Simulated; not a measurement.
# Ni4C4O12, PBE +U: a self-consistent calculation at fixed positions

Program: an electronic-structure code (development build), plane waves with its own PAW datasets. The cell matches entry 1548823 of the Crystallography Open Database, at 0.999 times its volume per atom.

## Input

Lengths are in Å, energies in eV and positions fractional. Keys for the starting density, mixing and convergence are left out.

```yaml
crystal:
  lattice:
    - [0.0, 2.66125834, 9.81853759]
    - [4.60944545, 0.0, 0.0]
    - [0.0, -2.66126833, 4.9092688]
  atoms:
    - { symbol: Ni, position: [0.0, 0.0, 0.0] }
    - { symbol: Ni, position: [0.5, 0.5, 0.0] }
    - { symbol: Ni, position: [0.0, 0.5, 0.5] }
    - { symbol: Ni, position: [0.5, 0.0, 0.5] }
    - { symbol: C, position: [0.25, 0.0, 0.25] }
    - { symbol: C, position: [0.75, 0.5, 0.25] }
    - { symbol: C, position: [0.25, 0.5, 0.75] }
    - { symbol: C, position: [0.75, 0.0, 0.75] }
    - { symbol: O, position: [0.11005, 0.86005, 0.5299] }
    - { symbol: O, position: [0.61005, 0.36005, 0.5299] }
    - { symbol: O, position: [0.25, 0.2799, 0.25] }
    - { symbol: O, position: [0.75, 0.7799, 0.25] }
    - { symbol: O, position: [0.38995, 0.86005, 0.9701] }
    - { symbol: O, position: [0.88995, 0.36005, 0.9701] }
    - { symbol: O, position: [0.38995, 0.63995, 0.4701] }
    - { symbol: O, position: [0.88995, 0.13995, 0.4701] }
    - { symbol: O, position: [0.25, 0.2201, 0.75] }
    - { symbol: O, position: [0.75, 0.7201, 0.75] }
    - { symbol: O, position: [0.11005, 0.63995, 0.0299] }
    - { symbol: O, position: [0.61005, 0.13995, 0.0299] }
kpoints:
  mp_grid: { grid: [3, 4, 5], shift: [0.5, 0.0, 0.0] }
magnetization:
  spin_polarized: true
scf:
  occupations: { method: fermi_dirac }
hamiltonian:
  pseudopotentials: { kind: paw }
  xc: pbe
  hubbard: { projectors: atomic, sites: [{ species: Ni, l: d, u_eff: 3.6 }] }
basis:
  ecutwfc: 420
```

## Result

- Free energy: -31161.3986 eV per cell, -1558.0699 eV per atom (its zero depends on the PAW datasets)
- Energy extrapolated to zero smearing: -31161.3986 eV per cell
- Valence electrons: 160
- k-points at the start of the run: 31 (the crystal's symmetry wasn't imposed)
- Spin: collinear
- Total spin moment of the cell: about 0.0 μB

Electrons near each atom are the smooth valence density's integral over a sphere (radii in Å: Ni 1.38, C 1.06, O 0.95). The spheres may overlap, only waves up to 11 Å⁻¹ are summed, and the values aren't ionic charges. The spin moments are the program's own, from other spheres that don't overlap.

| Atom | Electrons | Spin moment, μB |
|---|---|---|
| Ni 1 | 17.47 | -1.65 |
| Ni 2 | 17.47 | -1.65 |
| Ni 3 | 17.47 | 1.65 |
| Ni 4 | 17.47 | 1.65 |
| C 5 | 5.90 | 0.00 |
| C 6 | 5.90 | 0.00 |
| C 7 | 5.90 | 0.00 |
| C 8 | 5.90 | 0.00 |
| O 9 | 5.99 | 0.00 |
| O 10 | 5.99 | 0.00 |
| O 11 | 5.98 | 0.00 |
| O 12 | 5.98 | 0.00 |
| O 13 | 5.99 | 0.00 |
| O 14 | 5.99 | 0.00 |
| O 15 | 5.99 | 0.00 |
| O 16 | 5.99 | 0.00 |
| O 17 | 5.98 | 0.00 |
| O 18 | 5.98 | 0.00 |
| O 19 | 5.99 | 0.00 |
| O 20 | 5.99 | 0.00 |

Long-wave Fourier components of the smooth valence density, as its integral over the cell times exp(-iG·r), in electrons:

| h k l | d, Å | Re | Im |
|---|---|---|---|
| 1 1 1 | 3.509 | 35.9 | 0.00 |
| 1 -1 1 | 3.509 | 35.9 | 0.00 |
| 2 0 0 | 3.509 | 35.9 | 0.00 |
| 2 0 2 | 2.707 | 68.4 | 0.00 |
| 3 1 1 | 2.707 | 68.4 | 0.00 |
| 3 -1 1 | 2.707 | 68.4 | 0.00 |
| 4 0 2 | 2.455 | -3.81 | 0.00 |
| 1 1 -1 | 2.305 | 33.3 | 0.00 |
| 1 -1 -1 | 2.305 | 33.3 | 0.00 |
| 0 2 0 | 2.305 | 33.3 | 0.00 |
| 1 1 2 | 2.086 | 29.9 | 0.00 |
| 1 -1 2 | 2.086 | -29.9 | 0.00 |
| 2 2 1 | 2.086 | -29.9 | 0.00 |
| 2 -2 1 | 2.086 | 29.9 | 0.00 |

This state isn't known to be the ground state.
